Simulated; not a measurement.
# Pt2Pb2, a composed functional: a self-consistent calculation at fixed positions

Program: an electronic-structure code (development build), plane waves with its own PAW datasets. The cell is disordered. It was generated, and needn't be a real material.

## Input

Lengths are in Å, energies in eV and positions fractional. Keys for the starting density, mixing and convergence are left out.

```yaml
crystal:
  lattice:
    - [3.788451, -0.279809, 0.156391]
    - [-0.255346, 4.822332, 0.608651]
    - [-0.316616, -0.518759, 4.708009]
  atoms:
    - { symbol: Pt, position: [0.805736, 0.020109, 0.615156] }
    - { symbol: Pt, position: [0.837143, 0.698914, 0.115805] }
    - { symbol: Pb, position: [0.266384, 0.213416, 0.062056] }
    - { symbol: Pb, position: [0.296144, 0.552126, 0.555444] }
kpoints:
  mp_grid: { grid: [5, 4, 4], shift: [0.5, 0.0, 0.0] }
magnetization:
  spin_polarized: false
scf:
  occupations: { method: fermi_dirac }
  lower_state_search: "off"
hamiltonian:
  pseudopotentials: { kind: paw }
  xc: { exchange: r2scan, correlation: pbe }
basis:
  ecutwfc: 500
```

## Result

- Free energy: -48907.3639 eV per cell, -12226.8410 eV per atom (its zero depends on the PAW datasets)
- Energy extrapolated to zero smearing: -48907.3440 eV per cell
- Valence electrons: 64
- k-points at the start of the run: 42
- Spin: not polarised

Electrons near each atom are the smooth valence density's integral over a sphere (radii in Å: Pt 1.40, Pb 1.40). The spheres may overlap, only waves up to 11 Å⁻¹ are summed, and the values aren't ionic charges.

| Atom | Electrons |
|---|---|
| Pt 1 | 16.93 |
| Pt 2 | 16.95 |
| Pb 3 | 12.07 |
| Pb 4 | 12.08 |

Long-wave Fourier components of the smooth valence density, as its integral over the cell times exp(-iG·r), in electrons:

| h k l | d, Å | Re | Im |
|---|---|---|---|
| 0 1 0 | 4.831 | 2.32 | 5.19 |
| 0 0 1 | 4.746 | -0.20 | -0.45 |
| 1 0 0 | 3.774 | 7.70 | 5.49 |
| 0 1 1 | 3.415 | 2.03 | 6.73 |
| 0 1 -1 | 3.357 | -7.23 | -7.38 |
| 1 -1 0 | 3.164 | 17.1 | 7.69 |
| 1 0 -1 | 2.976 | 3.67 | 0.87 |
| 1 0 1 | 2.932 | 1.71 | -2.56 |
| 1 1 0 | 2.815 | -8.16 | 16.2 |
| 1 -1 -1 | 2.662 | 23.2 | -15.5 |
| 1 -1 1 | 2.603 | -5.14 | -25.1 |
| 1 1 -1 | 2.423 | -12.0 | -20.9 |
| 1 1 1 | 2.420 | -23.2 | 2.16 |
| 0 2 0 | 2.416 | 0.87 | -13.3 |

This state isn't known to be the ground state.
